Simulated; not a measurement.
# BrNC6H4P, PBE: a self-consistent calculation at fixed positions

Program: an electronic-structure code (development build), plane waves with its own PAW datasets. The cell is a crystal's, with a point defect. It was generated, and needn't be a real material. It carries a charge of -2 e.

## Input

Lengths are in Å, energies in eV and positions fractional. Keys for the starting density, mixing and convergence are left out.

```yaml
crystal:
  lattice:
    - [4.732049, 4.189781, 0.005434]
    - [4.763891, -4.225065, -0.05504]
    - [0.108027, -0.02904, -4.256267]
  atoms:
    - { symbol: Br, position: [0.100232, 0.100947, 0.584377] }
    - { symbol: "N", position: [0.421747, 0.426016, 0.779398] }
    - { symbol: C, position: [0.66521, 0.670097, 0.066122] }
    - { symbol: C, position: [0.588312, 0.873281, 0.144352] }
    - { symbol: C, position: [0.87254, 0.58878, 0.143299] }
    - { symbol: H, position: [0.450398, 0.928054, 0.061262] }
    - { symbol: H, position: [0.927301, 0.450467, 0.051827] }
    - { symbol: C, position: [0.715601, 0.000757, 0.309373] }
    - { symbol: C, position: [0.002824, 0.714361, 0.30608] }
    - { symbol: H, position: [0.657404, 0.162652, 0.358971] }
    - { symbol: H, position: [0.163487, 0.655761, 0.35965] }
    - { symbol: P, position: [0.922833, 0.920637, 0.382333] }
    - { symbol: C, position: [0.532135, 0.532601, 0.907717] }
kpoints:
  mp_grid: { grid: [3, 3, 4], shift: [0.5, 0.5, 0.0] }
magnetization:
  spin_polarized: false
scf:
  occupations: { method: fermi_dirac }
  lower_state_search: "off"
hamiltonian:
  pseudopotentials: { kind: paw }
  xc: pbe
total_charge: -2
basis:
  ecutwfc: 420
```

## Result

- Free energy: -5472.3816 eV per cell, -420.9524 eV per atom (its zero depends on the PAW datasets)
- Energy extrapolated to zero smearing: -5472.3084 eV per cell
- Valence electrons: 47
- k-points at the start of the run: 19
- Spin: not polarised

Electrons near each atom are the smooth valence density's integral over a sphere (radii in Å: Br 1.40, N 1.02, C 1.06, H 0.66, P 1.39). The spheres may overlap, only waves up to 11 Å⁻¹ are summed, and the values aren't ionic charges.

| Atom | Electrons |
|---|---|
| Br 1 | 6.53 |
| N 2 | 5.30 |
| C 3 | 4.89 |
| C 4 | 4.95 |
| C 5 | 4.89 |
| H 6 | 1.06 |
| H 7 | 1.01 |
| C 8 | 5.12 |
| C 9 | 5.11 |
| H 10 | 0.88 |
| H 11 | 0.90 |
| P 12 | 7.95 |
| C 13 | 4.87 |

Long-wave Fourier components of the smooth valence density, as the integral over the cell of the density times exp(-iG·r), in electrons:

| h k l | d, Å | Re | Im |
|---|---|---|---|
| 0 1 0 | 6.319 | 0.93 | 8.36 |
| 1 0 0 | 6.274 | 0.92 | 8.12 |
| 1 1 0 | 4.746 | -1.27 | 2.94 |
| 0 0 1 | 4.255 | 2.07 | -7.82 |
| 1 -1 0 | 4.207 | 11.5 | 0.22 |
| 0 1 1 | 3.581 | 0.40 | -1.35 |
| 1 0 1 | 3.538 | 0.40 | -1.31 |
| 1 0 -1 | 3.506 | -18.4 | 10.2 |
| 0 1 -1 | 3.480 | -18.3 | 10.4 |
| 1 1 1 | 3.217 | -0.87 | 3.04 |
| 0 2 0 | 3.159 | 6.89 | -2.58 |
| 2 0 0 | 3.137 | 6.82 | -2.55 |
| 1 1 -1 | 3.121 | -7.92 | -12.8 |
| 1 -1 -1 | 3.013 | 0.26 | -7.23 |

This state isn't known to be the ground state.
